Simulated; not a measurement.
# Ti2Ge2Dy2, PBE +U: a self-consistent calculation at fixed positions

Program: an electronic-structure code (development build), plane waves with its own PAW datasets. The cell is strained, with displaced atoms. It was generated, and needn't be a real material.

## Input

Lengths are in Å, energies in eV and positions fractional. Keys for the starting density, mixing and convergence are left out.

```yaml
crystal:
  lattice:
    - [4.09936, -0.035923, 0.096154]
    - [-0.035923, 4.103, 0.021955]
    - [0.181296, 0.041396, 7.517302]
  atoms:
    - { symbol: Ti, position: [0.787091, 0.254425, 0.96882], spin: 1.0 }
    - { symbol: Ti, position: [0.277478, 0.696146, 0.016772], spin: 1.0 }
    - { symbol: Ge, position: [0.25282, 0.242866, 0.221374] }
    - { symbol: Ge, position: [0.730159, 0.745485, 0.746914] }
    - { symbol: Dy, position: [0.214444, 0.214676, 0.686274], spin: 5.0 }
    - { symbol: Dy, position: [0.710974, 0.788532, 0.378718], spin: 5.0 }
kpoints:
  mp_grid: { grid: [5, 5, 3], shift: [0.5, 0.5, 0.5] }
magnetization:
  spin_polarized: true
scf:
  occupations: { method: fermi_dirac, width: 0.0109 }
hamiltonian:
  pseudopotentials: { kind: paw }
  xc: pbe
  hubbard:
    projectors: all-electron-ortho-atomic
    sites:
      - { species: Dy, l: f, u_eff: 5.86 }
      - { species: Ti, l: d, u_eff: 3.26 }
basis:
  ecutwfc: 420
```

## Result

- Free energy: -34795.4424 eV per cell, -5799.2404 eV per atom (its zero depends on the PAW datasets)
- Energy extrapolated to zero smearing: -34795.4417 eV per cell
- Valence electrons: 92
- k-points at the start of the run: 38
- Spin: collinear
- Total spin moment of the cell: about 14.9 μB

Electrons near each atom are the smooth valence density's integral over a sphere (radii in Å: Ti 1.40, Ge 1.40, Dy 1.40). The spheres may overlap, only waves up to 11 Å⁻¹ are summed, and the values aren't ionic charges. The spin moments are the program's own, from other spheres that don't overlap.

| Atom | Electrons | Spin moment, μB |
|---|---|---|
| Ti 1 | 10.99 | 1.38 |
| Ti 2 | 10.97 | 1.18 |
| Ge 3 | 13.20 | -0.07 |
| Ge 4 | 13.32 | -0.07 |
| Dy 5 | 17.89 | 5.23 |
| Dy 6 | 17.70 | 5.20 |

Long-wave Fourier components of the smooth valence density, as its integral over the cell times exp(-iG·r), in electrons:

| h k l | d, Å | Re | Im |
|---|---|---|---|
| 0 0 1 | 7.511 | 3.37 | 5.42 |
| 0 1 0 | 4.102 | 3.88 | -0.64 |
| 1 0 0 | 4.095 | -1.38 | -0.33 |
| 0 0 2 | 3.755 | -14.4 | 1.21 |
| 1 0 1 | 3.670 | 0.15 | -2.26 |
| 0 1 1 | 3.618 | -3.33 | -7.07 |
| 0 1 -1 | 3.583 | -9.77 | -7.03 |
| 1 0 -1 | 3.526 | 3.31 | -11.4 |
| 1 -1 0 | 2.925 | 28.9 | 11.1 |
| 1 1 0 | 2.873 | -28.0 | -7.60 |
| 1 0 2 | 2.836 | -27.2 | 3.84 |
| 0 1 2 | 2.786 | -22.8 | 9.16 |
| 0 1 -2 | 2.754 | 14.2 | 6.61 |
| 1 -1 1 | 2.749 | -20.6 | 3.76 |

This state isn't known to be the ground state. An open f shell has many self-consistent states, and a run often ends in a higher one.
